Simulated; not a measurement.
# Rb2I5AgPt, r2SCAN: a self-consistent calculation at fixed positions

Program: an electronic-structure code (development build), plane waves with its own PAW datasets. The cell is a crystal's, with a point defect. It was generated, and needn't be a real material.

## Input

Lengths are in Å, energies in eV and positions fractional. Keys for the starting density, mixing and convergence are left out.

```yaml
crystal:
  lattice:
    - [-0.025054, 5.470844, 5.449677]
    - [5.433643, 0.006694, 5.417929]
    - [5.43787, 5.443324, 0.002467]
  atoms:
    - { symbol: Rb, position: [0.240369, 0.268298, 0.256705] }
    - { symbol: Rb, position: [0.744112, 0.783455, 0.754973] }
    - { symbol: I, position: [0.232125, 0.265859, 0.75919] }
    - { symbol: I, position: [0.794135, 0.754237, 0.204444] }
    - { symbol: I, position: [0.737177, 0.231296, 0.280797] }
    - { symbol: I, position: [0.216011, 0.758306, 0.802565] }
    - { symbol: Ag, position: [0.246843, 0.743346, 0.190774] }
    - { symbol: I, position: [0.750227, 0.259075, 0.71438] }
    - { symbol: Pt, position: [0.952637, 0.984933, 0.033589] }
kpoints:
  mp_grid: { grid: [3, 3, 3], shift: [0.0, 0.5, 0.0] }
magnetization:
  spin_polarized: false
scf:
  occupations: { method: cold, width: 0.0337 }
  lower_state_search: "off"
hamiltonian:
  pseudopotentials: { kind: paw }
  xc: r2scan
total_charge: -2
basis:
  ecutwfc: 500
```

## Result

- Free energy: -64324.0529 eV per cell, -7147.1170 eV per atom (its zero depends on the PAW datasets)
- Energy extrapolated to zero smearing: -64324.0523 eV per cell
- Valence electrons: 142
- k-points at the start of the run: 14
- Spin: not polarised

Electrons near each atom are the smooth valence density's integral over a sphere (radii in Å: Rb 1.40, I 1.40, Ag 1.40, Pt 1.40). The spheres may overlap, only waves up to 11 Å⁻¹ are summed, and the values aren't ionic charges.

| Atom | Electrons |
|---|---|
| Rb 1 | 7.48 |
| Rb 2 | 7.49 |
| I 3 | 15.19 |
| I 4 | 15.72 |
| I 5 | 15.21 |
| I 6 | 15.29 |
| Ag 7 | 18.13 |
| I 8 | 15.25 |
| Pt 9 | 17.69 |

Long-wave Fourier components of the smooth valence density, as its integral over the cell times exp(-iG·r), in electrons:

| h k l | d, Å | Re | Im |
|---|---|---|---|
| 1 0 0 | 6.320 | 23.4 | 2.23 |
| 1 1 1 | 6.281 | 21.7 | 1.84 |
| 0 0 1 | 6.277 | 25.4 | -4.72 |
| 0 1 0 | 6.271 | 16.3 | 3.77 |
| 1 0 1 | 5.454 | 29.4 | -10.7 |
| 0 1 1 | 5.448 | 32.0 | 17.8 |
| 1 1 0 | 5.432 | 31.9 | 16.7 |
| 1 -1 0 | 3.862 | -3.83 | 1.43 |
| 2 1 1 | 3.861 | -2.64 | 0.84 |
| 1 0 -1 | 3.857 | 3.39 | -5.61 |
| 1 1 2 | 3.847 | 3.23 | -7.58 |
| 0 1 -1 | 3.837 | -3.19 | 22.0 |
| 1 2 1 | 3.837 | -0.20 | 11.7 |
| 2 0 1 | 3.298 | 13.9 | 5.77 |

This state isn't known to be the ground state.
